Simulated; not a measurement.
# Tl2HgGeSe4, a composed functional: a self-consistent calculation at fixed positions

Program: an electronic-structure code (development build), plane waves with its own PAW datasets. The cell is a slab in vacuum. It was generated, and needn't be a real material.

## Input

Lengths are in Å, energies in eV and positions fractional. Keys for the starting density, mixing and convergence are left out.

```yaml
crystal:
  lattice:
    - [6.49675, 0.0, 0.0]
    - [0.076483, -11.11697, 0.0]
    - [0.0, 0.0, 10.263574]
  atoms:
    - { symbol: Tl, position: [0.345517, 0.688384, 0.160238] }
    - { symbol: Tl, position: [0.346533, 0.199315, 0.165822] }
    - { symbol: Hg, position: [0.974837, 0.44687, 0.029143] }
    - { symbol: Ge, position: [0.965578, 0.938335, 0.028886] }
    - { symbol: Se, position: [0.11871, 0.947763, 0.250238] }
    - { symbol: Se, position: [0.845944, 0.629695, 0.183324] }
    - { symbol: Se, position: [0.60055, 0.95356, 0.060213] }
    - { symbol: Se, position: [0.839307, 0.265673, 0.177348] }
kpoints:
  mp_grid: { grid: [3, 2, 1], shift: [0.5, 0.0, 0.0] }
magnetization:
  spin_polarized: false
scf:
  occupations: { method: fermi_dirac }
  lower_state_search: "off"
hamiltonian:
  pseudopotentials: { kind: paw }
  xc: { exchange: { slater: 0.48, rpbe: 0.52 }, correlation: vwn5 }
basis:
  ecutwfc: 420
```

## Result

- Free energy: -62533.6350 eV per cell, -7816.7044 eV per atom (its zero depends on the PAW datasets)
- Energy extrapolated to zero smearing: -62533.4767 eV per cell
- Valence electrons: 124
- k-points at the start of the run: 4
- Spin: not polarised

Electrons near each atom are the smooth valence density's integral over a sphere (radii in Å: Tl 1.40, Hg 1.40, Ge 1.40, Se 1.40). The spheres may overlap, only waves up to 11 Å⁻¹ are summed, and the values aren't ionic charges.

| Atom | Electrons |
|---|---|
| Tl 1 | 11.10 |
| Tl 2 | 11.10 |
| Hg 3 | 18.48 |
| Ge 4 | 12.64 |
| Se 5 | 14.81 |
| Se 6 | 14.73 |
| Se 7 | 14.85 |
| Se 8 | 14.73 |

Long-wave Fourier components of the smooth valence density, as its integral over the cell times exp(-iG·r), in electrons:

| h k l | d, Å | Re | Im |
|---|---|---|---|
| 0 1 0 | 11.117 | 11.0 | 3.86 |
| 0 0 1 | 10.264 | 71.8 | -75.7 |
| 0 1 1 | 7.541 | 5.09 | -6.17 |
| 0 1 -1 | 7.541 | 0.44 | 8.07 |
| 1 0 0 | 6.497 | 32.5 | 10.8 |
| 1 1 0 | 5.626 | -8.19 | -12.4 |
| 1 -1 0 | 5.592 | -16.0 | -7.43 |
| 0 2 0 | 5.559 | 14.7 | 10.8 |
| 1 0 1 | 5.489 | 19.2 | -1.33 |
| 1 0 -1 | 5.489 | 16.7 | 29.6 |
| 0 0 2 | 5.132 | -4.07 | -59.0 |
| 1 1 1 | 4.933 | -30.0 | -5.23 |
| 1 1 -1 | 4.933 | -4.22 | 3.07 |
| 1 -1 1 | 4.911 | -30.8 | 13.9 |

This state isn't known to be the ground state.
